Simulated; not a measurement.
# O9K, r2SCAN: a self-consistent calculation at fixed positions

Program: an electronic-structure code (development build), plane waves with its own PAW datasets. The system is an isolated atom, molecule or cluster in a periodic box.

## Input

Lengths are in Å, energies in eV and positions fractional. Keys for the starting density, mixing and convergence are left out.

```yaml
crystal:
  lattice:
    - [13.188757, 0.0, 0.0]
    - [0.0, 13.188757, 0.0]
    - [0.0, 0.0, 13.188757]
  atoms:
    - { symbol: O, position: [0.400995193, 0.425261799, 0.674858217] }
    - { symbol: O, position: [0.614227599, 0.451628442, 0.674858217] }
    - { symbol: O, position: [0.484777208, 0.623109759, 0.674858217] }
    - { symbol: O, position: [0.275473265, 0.478453066, 0.549835201] }
    - { symbol: O, position: [0.630923564, 0.316327654, 0.549835201] }
    - { symbol: O, position: [0.593603171, 0.70521928, 0.549835201] }
    - { symbol: K, position: [0.5, 0.5, 0.5] }
    - { symbol: O, position: [0.600402433, 0.571445097, 0.335303709] }
    - { symbol: O, position: [0.387925501, 0.55122849, 0.335303709] }
    - { symbol: O, position: [0.511672066, 0.377326414, 0.335303709] }
kpoints:
  mp_grid: { grid: [1, 1, 1], shift: [0.0, 0.0, 0.0] }
magnetization:
  spin_polarized: false
scf:
  occupations: { method: fermi_dirac }
  lower_state_search: "off"
hamiltonian:
  pseudopotentials: { kind: paw }
  xc: r2scan
basis:
  ecutwfc: 500
```

## Result

- Free energy: -6601.9900 eV per cell, -660.1990 eV per atom (its zero depends on the PAW datasets)
- Energy extrapolated to zero smearing: -6601.3154 eV per cell
- Valence electrons: 63
- k-points at the start of the run: 1
- Spin: not polarised

Electrons near each atom are the smooth valence density's integral over a sphere (radii in Å: O 0.95, K 1.40). The spheres may overlap, only waves up to 11 Å⁻¹ are summed, and the values aren't ionic charges.

| Atom | Electrons |
|---|---|
| O 1 | 5.02 |
| O 2 | 5.02 |
| O 3 | 5.02 |
| O 4 | 5.03 |
| O 5 | 5.03 |
| O 6 | 5.03 |
| K 7 | 7.84 |
| O 8 | 5.04 |
| O 9 | 5.04 |
| O 10 | 5.04 |

Long-wave Fourier components of the smooth valence density, as its integral over the cell times exp(-iG·r), in electrons:

| h k l | d, Å | Re | Im |
|---|---|---|---|
| 0 0 1 | 13.189 | -42.3 | 6.03 |
| 0 1 0 | 13.189 | -48.6 | -0.53 |
| 1 0 0 | 13.189 | -48.6 | 1.74 |
| 0 1 1 | 9.326 | 32.4 | -2.91 |
| 0 1 -1 | 9.326 | 31.0 | 3.87 |
| 1 0 1 | 9.326 | 31.3 | -5.02 |
| 1 0 -1 | 9.326 | 32.0 | 1.75 |
| 1 1 0 | 9.326 | 37.1 | 2.08 |
| 1 -1 0 | 9.326 | 37.0 | 3.91 |
| 1 1 1 | 7.614 | -22.6 | -0.56 |
| 1 1 -1 | 7.614 | -24.0 | -3.44 |
| 1 -1 1 | 7.614 | -25.2 | -2.21 |
| 1 -1 -1 | 7.614 | -21.4 | -5.07 |
| 0 0 2 | 6.594 | 3.27 | -8.78 |

This state isn't known to be the ground state.
